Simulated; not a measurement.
# H8Na2Ga2, r2SCAN: a self-consistent calculation at fixed positions

Program: an electronic-structure code (development build), plane waves with its own PAW datasets. The cell is strained, with displaced atoms. It was generated, and needn't be a real material.

## Input

Lengths are in Å, energies in eV and positions fractional. Keys for the starting density, mixing and convergence are left out.

```yaml
crystal:
  lattice:
    - [3.479938, 3.233007, 0.062585]
    - [3.509102, -3.264729, -0.009102]
    - [-0.053648, -0.078216, -7.106716]
  atoms:
    - { symbol: H, position: [0.162913, 0.196077, 0.77756] }
    - { symbol: H, position: [0.827061, 0.794998, 0.238139] }
    - { symbol: H, position: [0.170871, 0.187597, 0.27984] }
    - { symbol: H, position: [0.765447, 0.831106, 0.736183] }
    - { symbol: H, position: [0.692257, 0.297861, 0.595808] }
    - { symbol: H, position: [0.262754, 0.696024, 0.073108] }
    - { symbol: H, position: [0.317227, 0.693315, 0.432065] }
    - { symbol: H, position: [0.676631, 0.324, 0.914317] }
    - { symbol: Na, position: [0.383222, 0.666352, 0.751033] }
    - { symbol: Na, position: [0.631902, 0.363992, 0.248184] }
    - { symbol: Ga, position: [0.852055, 0.15815, 0.762377] }
    - { symbol: Ga, position: [0.189933, 0.810472, 0.250307] }
kpoints:
  mp_grid: { grid: [4, 4, 3], shift: [0.0, 0.0, 0.0] }
magnetization:
  spin_polarized: false
scf:
  occupations: { method: tetrahedron }
  lower_state_search: "off"
hamiltonian:
  pseudopotentials: { kind: paw }
  xc: r2scan
basis:
  ecutwfc: 500
```

## Result

- Free energy: -10686.2529 eV per cell, -890.5211 eV per atom (its zero depends on the PAW datasets)
- Valence electrons: 52
- k-points at the start of the run: 26
- Spin: not polarised

Electrons near each atom are the smooth valence density's integral over a sphere (radii in Å: H 0.66, Na 1.40, Ga 1.40). The spheres may overlap, only waves up to 11 Å⁻¹ are summed, and the values aren't ionic charges.

| Atom | Electrons |
|---|---|
| H 1 | 0.72 |
| H 2 | 0.65 |
| H 3 | 0.63 |
| H 4 | 0.68 |
| H 5 | 0.73 |
| H 6 | 0.77 |
| H 7 | 0.73 |
| H 8 | 0.71 |
| Na 9 | 8.22 |
| Na 10 | 8.18 |
| Ga 11 | 12.69 |
| Ga 12 | 12.56 |

Long-wave Fourier components of the smooth valence density, as the integral over the cell of the density times exp(-iG·r), in electrons:

| h k l | d, Å | Re | Im |
|---|---|---|---|
| 0 0 1 | 7.105 | 1.03 | 0.16 |
| 0 1 0 | 4.780 | 1.26 | 1.78 |
| 1 0 0 | 4.736 | 0.00 | -0.69 |
| 1 0 -1 | 3.990 | 9.91 | -0.72 |
| 0 1 1 | 3.977 | 8.27 | 2.28 |
| 0 1 -1 | 3.955 | -7.84 | -3.65 |
| 1 0 1 | 3.893 | -8.62 | 1.96 |
| 0 0 2 | 3.552 | -35.1 | 1.73 |
| 1 1 0 | 3.494 | 34.1 | -2.66 |
| 1 -1 0 | 3.248 | -11.6 | 2.39 |
| 1 1 -1 | 3.155 | -2.14 | 0.38 |
| 1 1 1 | 3.117 | 3.79 | -0.14 |
| 1 -1 -1 | 2.979 | 27.0 | -2.42 |
| 1 -1 1 | 2.930 | -27.4 | 2.94 |

This state isn't known to be the ground state.
